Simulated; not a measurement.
# SbTe4SnRb2, PBE: a self-consistent calculation at fixed positions

Program: an electronic-structure code (development build), plane waves with its own PAW datasets. The cell is a known structure type with other elements put in, then strained and with its atoms displaced. It was generated, and needn't be a real material.

## Input

Lengths are in Å, energies in eV and positions fractional. Keys for the starting density, mixing and convergence are left out.

```yaml
crystal:
  lattice:
    - [-4.3164, 4.45708, 3.538698]
    - [4.39358, -4.477184, 3.654676]
    - [4.262209, 4.422993, -3.562665]
  atoms:
    - { symbol: Sb, position: [0.990154, 0.989446, 0.005368] }
    - { symbol: Te, position: [0.433923, 0.430172, 0.339422] }
    - { symbol: Te, position: [0.579173, 0.912467, 0.991064] }
    - { symbol: Te, position: [0.096797, 0.089009, 0.64962] }
    - { symbol: Te, position: [0.895019, 0.553327, 0.988534] }
    - { symbol: Sn, position: [0.495701, 0.502798, 0.000355] }
    - { symbol: Rb, position: [0.998597, 0.482631, 0.498958] }
    - { symbol: Rb, position: [0.497369, 0.992334, 0.493444] }
kpoints:
  mp_grid: { grid: [3, 3, 3], shift: [0.5, 0.5, 0.5] }
magnetization:
  spin_polarized: false
scf:
  occupations: { method: fermi_dirac, width: 0.0124 }
  lower_state_search: "off"
hamiltonian:
  pseudopotentials: { kind: paw }
  xc: pbe
basis:
  ecutwfc: 420
```

## Result

- Free energy: -46965.8968 eV per cell, -5870.7371 eV per atom (its zero depends on the PAW datasets)
- Energy extrapolated to zero smearing: -46965.8947 eV per cell
- Valence electrons: 111
- k-points at the start of the run: 14
- Spin: not polarised

Electrons near each atom are the smooth valence density's integral over a sphere (radii in Å: Sb 1.40, Te 1.40, Sn 1.40, Rb 1.40). The spheres may overlap, only waves up to 11 Å⁻¹ are summed, and the values aren't ionic charges.

| Atom | Electrons |
|---|---|
| Sb 1 | 13.11 |
| Te 2 | 14.17 |
| Te 3 | 14.22 |
| Te 4 | 14.14 |
| Te 5 | 14.18 |
| Sn 6 | 12.38 |
| Rb 7 | 7.48 |
| Rb 8 | 7.48 |

Long-wave Fourier components of the smooth valence density, as its integral over the cell times exp(-iG·r), in electrons:

| h k l | d, Å | Re | Im |
|---|---|---|---|
| 1 -1 0 | 6.236 | 23.8 | 0.77 |
| 0 0 1 | 6.160 | 22.5 | 0.45 |
| 0 1 -1 | 5.603 | -0.92 | 1.50 |
| 0 1 0 | 5.590 | -1.13 | -0.81 |
| 1 0 0 | 5.574 | -1.57 | 1.97 |
| 1 0 -1 | 5.474 | -0.96 | 3.27 |
| 1 -1 1 | 4.440 | 7.61 | -0.98 |
| 1 -1 -1 | 4.327 | 6.68 | 1.86 |
| 1 1 -1 | 3.596 | -13.2 | 3.88 |
| 1 -2 1 | 3.497 | 1.73 | 30.3 |
| 1 -2 0 | 3.466 | 3.25 | 28.8 |
| 1 0 1 | 3.456 | 0.35 | 32.8 |
| 2 -1 0 | 3.454 | 0.55 | -31.3 |
| 0 1 -2 | 3.442 | 3.57 | 30.8 |

This state isn't known to be the ground state.
